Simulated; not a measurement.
# Ba2CoO6W, PBE +U: a self-consistent calculation at fixed positions

Program: an electronic-structure code (development build), plane waves with its own PAW datasets. The cell matches entry 4031514 of the Crystallography Open Database, at 0.977 times its volume per atom.

## Input

Lengths are in Å, energies in eV and positions fractional. Keys for the starting density, mixing and convergence are left out.

```yaml
crystal:
  lattice:
    - [0.0, 4.02265769, 4.02265769]
    - [4.02265769, 0.0, 4.02265769]
    - [4.02265769, 4.02265769, 0.0]
  atoms:
    - { symbol: Ba, position: [0.25, 0.25, 0.25] }
    - { symbol: Ba, position: [0.75, 0.75, 0.75] }
    - { symbol: Co, position: [0.0, 0.0, 0.0] }
    - { symbol: O, position: [0.7375, 0.2625, 0.2625] }
    - { symbol: O, position: [0.2625, 0.7375, 0.2625] }
    - { symbol: O, position: [0.2625, 0.7375, 0.7375] }
    - { symbol: O, position: [0.7375, 0.2625, 0.7375] }
    - { symbol: O, position: [0.2625, 0.2625, 0.7375] }
    - { symbol: O, position: [0.7375, 0.7375, 0.2625] }
    - { symbol: W, position: [0.5, 0.5, 0.5] }
kpoints:
  mp_grid: { grid: [4, 4, 4], shift: [0.0, 0.0, 0.0] }
magnetization:
  spin_polarized: true
scf:
  occupations: { method: fermi_dirac }
hamiltonian:
  pseudopotentials: { kind: paw }
  xc: pbe
  hubbard:
    projectors: all-electron-ortho-atomic
    sites: [{ species: Co, l: d, u_eff: 3.33 }]
basis:
  ecutwfc: 420
```

## Result

- Free energy: -30821.9815 eV per cell, -3082.1982 eV per atom (its zero depends on the PAW datasets)
- Energy extrapolated to zero smearing: -30821.9815 eV per cell
- Valence electrons: 87
- k-points at the start of the run: 36 (the crystal's symmetry wasn't imposed)
- Spin: collinear
- Total spin moment of the cell: about 3.0 μB

Electrons near each atom are the smooth valence density's integral over a sphere (radii in Å: Ba 1.40, Co 1.39, O 0.95, W 1.40). The spheres may overlap, only waves up to 11 Å⁻¹ are summed, and the values aren't ionic charges. The spin moments are the program's own, from other spheres that don't overlap.

| Atom | Electrons | Spin moment, μB |
|---|---|---|
| Ba 1 | 7.40 | 0.00 |
| Ba 2 | 7.40 | 0.00 |
| Co 3 | 16.38 | 2.59 |
| O 4 | 5.77 | 0.04 |
| O 5 | 5.77 | 0.04 |
| O 6 | 5.77 | 0.04 |
| O 7 | 5.77 | 0.04 |
| O 8 | 5.77 | 0.04 |
| O 9 | 5.77 | 0.04 |
| W 10 | 13.65 | 0.02 |

Eigenvalues of the Hubbard occupation matrices (spin up; spin down):

- Co 3 3d: 0.99 0.99 0.99 0.99 1.00; 0.06 0.13 0.13 0.98 0.98

Long-wave Fourier components of the smooth valence density, as its integral over the cell times exp(-iG·r), in electrons:

| h k l | d, Å | Re | Im |
|---|---|---|---|
| 0 0 1 | 4.645 | 1.90 | 0.00 |
| 0 1 0 | 4.645 | 1.92 | 0.00 |
| 1 0 0 | 4.645 | 1.90 | 0.00 |
| 1 1 1 | 4.645 | 1.90 | 0.00 |
| 0 1 1 | 4.023 | 23.1 | 0.00 |
| 1 0 1 | 4.023 | 23.1 | 0.00 |
| 1 1 0 | 4.023 | 23.1 | 0.00 |
| 0 1 -1 | 2.844 | 16.5 | 0.00 |
| 1 0 -1 | 2.844 | 16.4 | 0.00 |
| 1 1 2 | 2.844 | 16.4 | 0.00 |
| 1 2 1 | 2.844 | 16.5 | 0.00 |
| 1 -1 0 | 2.844 | 16.5 | 0.00 |
| 2 1 1 | 2.844 | 16.4 | 0.00 |
| 0 1 2 | 2.426 | 6.17 | 0.00 |

This state isn't known to be the ground state.
